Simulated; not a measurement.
# Hf8O15C, r2SCAN: a self-consistent calculation at fixed positions

Program: an electronic-structure code (development build), plane waves with its own PAW datasets. The cell is a crystal's, with a point defect. It was generated, and needn't be a real material.

## Input

Lengths are in Å, energies in eV and positions fractional. Keys for the starting density, mixing and convergence are left out.

```yaml
crystal:
  lattice:
    - [0.0, 5.11403482, 5.11403482]
    - [5.11403482, 0.0, 5.11403482]
    - [5.11403482, 5.11403482, 0.0]
  atoms:
    - { symbol: Hf, position: [5.6686e-05, 5.6686e-05, 5.6686e-05] }
    - { symbol: Hf, position: [5.6686e-05, 5.6686e-05, 0.499829942] }
    - { symbol: Hf, position: [5.6686e-05, 0.499829942, 5.6686e-05] }
    - { symbol: Hf, position: [0.0, 0.5, 0.5] }
    - { symbol: Hf, position: [0.499829942, 5.6686e-05, 5.6686e-05] }
    - { symbol: Hf, position: [0.5, 0.0, 0.5] }
    - { symbol: Hf, position: [0.5, 0.5, 0.0] }
    - { symbol: Hf, position: [0.5, 0.5, 0.5] }
    - { symbol: O, position: [0.125, 0.125, 0.125] }
    - { symbol: O, position: [0.125, 0.125, 0.625] }
    - { symbol: O, position: [0.125, 0.625, 0.125] }
    - { symbol: O, position: [0.125, 0.625, 0.625] }
    - { symbol: O, position: [0.625, 0.125, 0.125] }
    - { symbol: O, position: [0.625, 0.125, 0.625] }
    - { symbol: O, position: [0.625, 0.625, 0.125] }
    - { symbol: O, position: [0.625, 0.625, 0.625] }
    - { symbol: O, position: [0.375, 0.375, 0.375] }
    - { symbol: O, position: [0.375, 0.375, 0.875] }
    - { symbol: O, position: [0.375, 0.875, 0.375] }
    - { symbol: O, position: [0.375, 0.875, 0.875] }
    - { symbol: O, position: [0.875, 0.375, 0.375] }
    - { symbol: O, position: [0.875, 0.375, 0.875] }
    - { symbol: O, position: [0.875, 0.875, 0.375] }
    - { symbol: C, position: [0.875, 0.875, 0.875] }
kpoints:
  mp_grid: { grid: [3, 3, 3], shift: [0.0, 0.0, 0.0] }
magnetization:
  spin_polarized: true
  initial_magnetization: 2.0
scf:
  occupations: { method: fermi_dirac, width: 0.023 }
hamiltonian:
  pseudopotentials: { kind: paw }
  xc: r2scan
basis:
  ecutwfc: 500
```

## Result

- Free energy: -134685.1914 eV per cell, -5611.8830 eV per atom (its zero depends on the PAW datasets)
- Energy extrapolated to zero smearing: -134685.1914 eV per cell
- Valence electrons: 302
- k-points at the start of the run: 14 (the crystal's symmetry wasn't imposed)
- Spin: collinear

Electrons near each atom are the smooth valence density's integral over a sphere (radii in Å: Hf 1.40, O 0.95, C 1.06). The spheres may overlap, only waves up to 11 Å⁻¹ are summed, and the values aren't ionic charges. The spin moments are the program's own, from other spheres that don't overlap.

| Atom | Electrons | Spin moment, μB |
|---|---|---|
| Hf 1 | 24.07 | 0.04 |
| Hf 2 | 24.07 | 0.04 |
| Hf 3 | 24.10 | -0.01 |
| Hf 4 | 23.99 | 0.00 |
| Hf 5 | 24.07 | 0.04 |
| Hf 6 | 24.00 | 0.00 |
| Hf 7 | 23.99 | 0.00 |
| Hf 8 | 23.99 | 0.00 |
| O 9 | 5.82 | 0.10 |
| O 10 | 5.82 | 0.06 |
| O 11 | 5.82 | 0.07 |
| O 12 | 5.82 | 0.07 |
| O 13 | 5.82 | 0.06 |
| O 14 | 5.82 | 0.06 |
| O 15 | 5.82 | 0.07 |
| O 16 | 5.83 | 0.00 |
| O 17 | 5.83 | 0.03 |
| O 18 | 5.83 | 0.00 |
| O 19 | 5.83 | 0.00 |
| O 20 | 5.83 | 0.00 |
| O 21 | 5.83 | 0.00 |
| O 22 | 5.83 | 0.00 |
| O 23 | 5.83 | 0.00 |
| C 24 | 3.87 | 0.97 |

Long-wave Fourier components of the smooth valence density, as its integral over the cell times exp(-iG·r), in electrons:

| h k l | d, Å | Re | Im |
|---|---|---|---|
| 0 0 1 | 5.905 | -1.41 | -1.47 |
| 0 1 0 | 5.905 | -1.43 | -1.52 |
| 1 0 0 | 5.905 | -1.41 | -1.47 |
| 1 1 1 | 5.905 | 1.41 | -1.47 |
| 0 1 1 | 5.114 | 0.00 | -2.15 |
| 1 0 1 | 5.114 | 0.00 | -2.15 |
| 1 1 0 | 5.114 | 0.00 | -2.15 |
| 0 1 -1 | 3.616 | -2.17 | -0.01 |
| 1 0 -1 | 3.616 | -2.01 | 0.00 |
| 1 1 2 | 3.616 | 2.01 | 0.00 |
| 1 2 1 | 3.616 | 2.17 | 0.01 |
| 1 -1 0 | 3.616 | -2.17 | 0.01 |
| 2 1 1 | 3.616 | 2.01 | 0.00 |
| 0 1 2 | 3.084 | 1.44 | -1.44 |

This state isn't known to be the ground state.
